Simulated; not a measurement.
# ScNi3B, PBE: a self-consistent calculation at fixed positions

Program: an electronic-structure code (development build), plane waves with its own PAW datasets. The cell is a known structure type with other elements put in, then strained and with its atoms displaced. It was generated, and needn't be a real material.

## Input

Lengths are in Å, energies in eV and positions fractional. Keys for the starting density, mixing and convergence are left out.

```yaml
crystal:
  lattice:
    - [3.798154, -0.003517, 0.012192]
    - [-0.003517, 3.811599, 0.006986]
    - [0.012192, 0.006986, 3.82365]
  atoms:
    - { symbol: Sc, position: [0.98669, 0.01148, 0.98712] }
    - { symbol: Ni, position: [0.982488, 0.52997, 0.507101] }
    - { symbol: Ni, position: [0.503434, 0.008916, 0.49973] }
    - { symbol: Ni, position: [0.519505, 0.534374, 0.987835] }
    - { symbol: B, position: [0.528795, 0.51832, 0.514626] }
kpoints:
  mp_grid: { grid: [5, 5, 5], shift: [0.0, 0.5, 0.0] }
magnetization:
  spin_polarized: false
scf:
  occupations: { method: fermi_dirac }
  lower_state_search: "off"
hamiltonian:
  pseudopotentials: { kind: paw }
  xc: pbe
basis:
  ecutwfc: 420
```

## Result

- Free energy: -19812.3644 eV per cell, -3962.4729 eV per atom (its zero depends on the PAW datasets)
- Energy extrapolated to zero smearing: -19812.2989 eV per cell
- Valence electrons: 68
- k-points at the start of the run: 63
- Spin: not polarised

Electrons near each atom are the smooth valence density's integral over a sphere (radii in Å: Sc 1.40, Ni 1.38, B 1.15). The spheres may overlap, only waves up to 11 Å⁻¹ are summed, and the values aren't ionic charges.

| Atom | Electrons |
|---|---|
| Sc 1 | 9.84 |
| Ni 2 | 18.38 |
| Ni 3 | 18.31 |
| Ni 4 | 18.32 |
| B 5 | 3.93 |

Long-wave Fourier components of the smooth valence density, as its integral over the cell times exp(-iG·r), in electrons:

| h k l | d, Å | Re | Im |
|---|---|---|---|
| 0 0 1 | 3.824 | -9.39 | 2.61 |
| 0 1 0 | 3.812 | -8.75 | 4.88 |
| 1 0 0 | 3.798 | -9.31 | 4.82 |
| 0 1 1 | 2.704 | -6.22 | -0.69 |
| 1 0 1 | 2.703 | -6.08 | 0.08 |
| 0 1 -1 | 2.695 | -5.61 | 1.74 |
| 1 -1 0 | 2.693 | -5.54 | -2.25 |
| 1 1 0 | 2.688 | -6.71 | -2.58 |
| 1 0 -1 | 2.686 | -5.59 | 0.16 |
| 1 1 1 | 2.206 | 37.2 | -4.40 |
| 1 -1 1 | 2.204 | 37.0 | 6.37 |
| 1 -1 -1 | 2.200 | 36.9 | 4.67 |
| 1 1 -1 | 2.192 | 36.5 | -5.94 |
| 0 0 2 | 1.912 | 34.1 | 1.19 |

This state isn't known to be the ground state.
